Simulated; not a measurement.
# Lu2Cu2Ag2, LDA with spin-orbit coupling: a self-consistent calculation at fixed positions

Program: an electronic-structure code (development build), plane waves with its own PAW datasets. The cell is a known structure type with other elements put in, then strained and with its atoms displaced. It was generated, and needn't be a real material.

## Input

Lengths are in Å, energies in eV and positions fractional. Keys for the starting density, mixing and convergence are left out.

```yaml
crystal:
  lattice:
    - [2.117048, 3.684026, -0.000522]
    - [-2.12934, 3.691122, -0.000199]
    - [-0.00054, -0.000698, 7.141753]
  atoms:
    - { symbol: Lu, position: [0.996423, 0.956223, 0.052519] }
    - { symbol: Lu, position: [0.959164, 0.984019, 0.483477] }
    - { symbol: Cu, position: [0.30742, 0.299989, 0.337731], spin: 1, spin_axis: [-8.0e-05, -0.0001, 1.0] }
    - { symbol: Cu, position: [0.331363, 0.335567, 0.676069], spin: 1, spin_axis: [-8.0e-05, -0.0001, 1.0] }
    - { symbol: Ag, position: [0.636466, 0.637091, 0.205933] }
    - { symbol: Ag, position: [0.672128, 0.650424, 0.788558] }
kpoints:
  mp_grid: { grid: [5, 5, 3], shift: [0.5, 0.5, 0.0] }
magnetization:
  noncollinear: true
  spin_orbit: true
scf:
  occupations: { method: fermi_dirac }
hamiltonian:
  pseudopotentials: { kind: paw_fr }
  xc: lda
basis:
  ecutwfc: 420
```

## Result

- Free energy: -57051.9587 eV per cell, -9508.6598 eV per atom (its zero depends on the PAW datasets)
- Energy extrapolated to zero smearing: -57051.8970 eV per cell
- Valence electrons: 126
- k-points at the start of the run: 75
- Spin: spinor wavefunctions, with every site's spin moment under 0.01 μB

Electrons near each atom are the smooth valence density's integral over a sphere (radii in Å: Lu 1.40, Cu 1.40, Ag 1.40). The spheres may overlap, only waves up to 11 Å⁻¹ are summed, and the values aren't ionic charges.

| Atom | Electrons |
|---|---|
| Lu 1 | 23.00 |
| Lu 2 | 23.04 |
| Cu 3 | 18.89 |
| Cu 4 | 18.72 |
| Ag 5 | 18.45 |
| Ag 6 | 18.20 |

Long-wave Fourier components of the smooth valence density, as its integral over the cell times exp(-iG·r), in electrons:

| h k l | d, Å | Re | Im |
|---|---|---|---|
| 0 0 1 | 7.142 | -9.66 | -8.93 |
| 1 1 0 | 3.688 | 7.44 | 8.80 |
| 0 1 0 | 3.685 | 6.61 | 0.98 |
| 1 0 0 | 3.675 | 8.05 | 0.18 |
| 0 0 2 | 3.571 | -7.56 | -7.08 |
| 1 1 -1 | 3.277 | 9.47 | -10.8 |
| 1 1 1 | 3.276 | 4.74 | -26.5 |
| 0 1 1 | 3.275 | 0.55 | 11.9 |
| 0 1 -1 | 3.275 | -0.14 | 31.3 |
| 1 0 -1 | 3.268 | 3.32 | 22.2 |
| 1 0 1 | 3.267 | 0.48 | 7.37 |
| 1 1 -2 | 2.566 | 37.9 | 27.7 |
| 1 1 2 | 2.565 | 42.7 | 4.70 |
| 0 1 2 | 2.564 | 49.3 | -0.93 |

This state isn't known to be the ground state.
